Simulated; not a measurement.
# O6Ni4F, a composed functional: a self-consistent calculation at fixed positions

Program: an electronic-structure code (development build), plane waves with its own PAW datasets. The cell is a crystal's, with a point defect. It was generated, and needn't be a real material.

## Input

Lengths are in Å, energies in eV and positions fractional. Keys for the starting density, mixing and convergence are left out.

```yaml
crystal:
  lattice:
    - [-0.034531, -0.02052, 3.521559]
    - [-0.023831, -4.891143, 1.788902]
    - [5.880503, 0.018265, -1.818483]
  atoms:
    - { symbol: O, position: [0.832984, 0.990637, 0.000223] }
    - { symbol: O, position: [0.572888, 0.505098, 0.506437] }
    - { symbol: O, position: [0.933923, 0.536274, 0.16993] }
    - { symbol: O, position: [0.309624, 0.474538, 0.838041] }
    - { symbol: O, position: [0.523678, 0.027369, 0.34023] }
    - { symbol: O, position: [0.238154, 0.959977, 0.65939] }
    - { symbol: Ni, position: [0.58929, 0.737726, 0.90044] }
    - { symbol: Ni, position: [0.417694, 0.281328, 0.081281] }
    - { symbol: Ni, position: [0.45735, 0.233901, 0.600227] }
    - { symbol: Ni, position: [0.06108, 0.773734, 0.413442] }
    - { symbol: F, position: [0.329552, 0.837009, 0.166774] }
kpoints:
  mp_grid: { grid: [6, 4, 3], shift: [0.5, 0.0, 0.0] }
magnetization:
  spin_polarized: false
scf:
  occupations: { method: gaussian, width: 0.0443 }
  lower_state_search: "off"
hamiltonian:
  pseudopotentials: { kind: paw }
  xc: { exchange: { rpw86: 0.15, rpbe: 0.85 }, correlation: pbesol }
total_charge: -2
basis:
  ecutwfc: 420
```

## Result

- Free energy: -27612.8338 eV per cell, -2510.2576 eV per atom (its zero depends on the PAW datasets)
- Energy extrapolated to zero smearing: -27612.8268 eV per cell
- Valence electrons: 117
- k-points at the start of the run: 36
- Spin: not polarised

Electrons near each atom are the smooth valence density's integral over a sphere (radii in Å: O 0.95, Ni 1.38, F 0.96). The spheres may overlap, only waves up to 11 Å⁻¹ are summed, and the values aren't ionic charges.

| Atom | Electrons |
|---|---|
| O 1 | 5.77 |
| O 2 | 5.74 |
| O 3 | 5.76 |
| O 4 | 5.80 |
| O 5 | 5.81 |
| O 6 | 5.81 |
| Ni 7 | 18.98 |
| Ni 8 | 18.59 |
| Ni 9 | 18.63 |
| Ni 10 | 19.09 |
| F 11 | 6.87 |

Long-wave Fourier components of the smooth valence density, as its integral over the cell times exp(-iG·r), in electrons:

| h k l | d, Å | Re | Im |
|---|---|---|---|
| 0 0 1 | 5.862 | 3.15 | -2.70 |
| 0 1 0 | 4.881 | 2.68 | 6.76 |
| 0 1 -1 | 3.756 | -9.89 | 3.39 |
| 0 1 1 | 3.746 | -0.43 | -1.03 |
| 1 1 -1 | 3.215 | -20.4 | -11.0 |
| 1 0 -1 | 3.191 | -9.08 | 22.1 |
| 1 1 0 | 3.182 | -6.28 | 23.7 |
| 1 0 0 | 3.162 | -30.3 | -13.4 |
| 0 0 2 | 2.931 | 19.7 | -4.42 |
| 1 1 -2 | 2.557 | -5.40 | 9.82 |
| 1 0 -2 | 2.543 | 5.94 | -10.0 |
| 0 1 -2 | 2.516 | 37.2 | -2.14 |
| 0 1 2 | 2.510 | -39.1 | -3.01 |
| 1 1 1 | 2.508 | -2.82 | -12.0 |

This state isn't known to be the ground state.
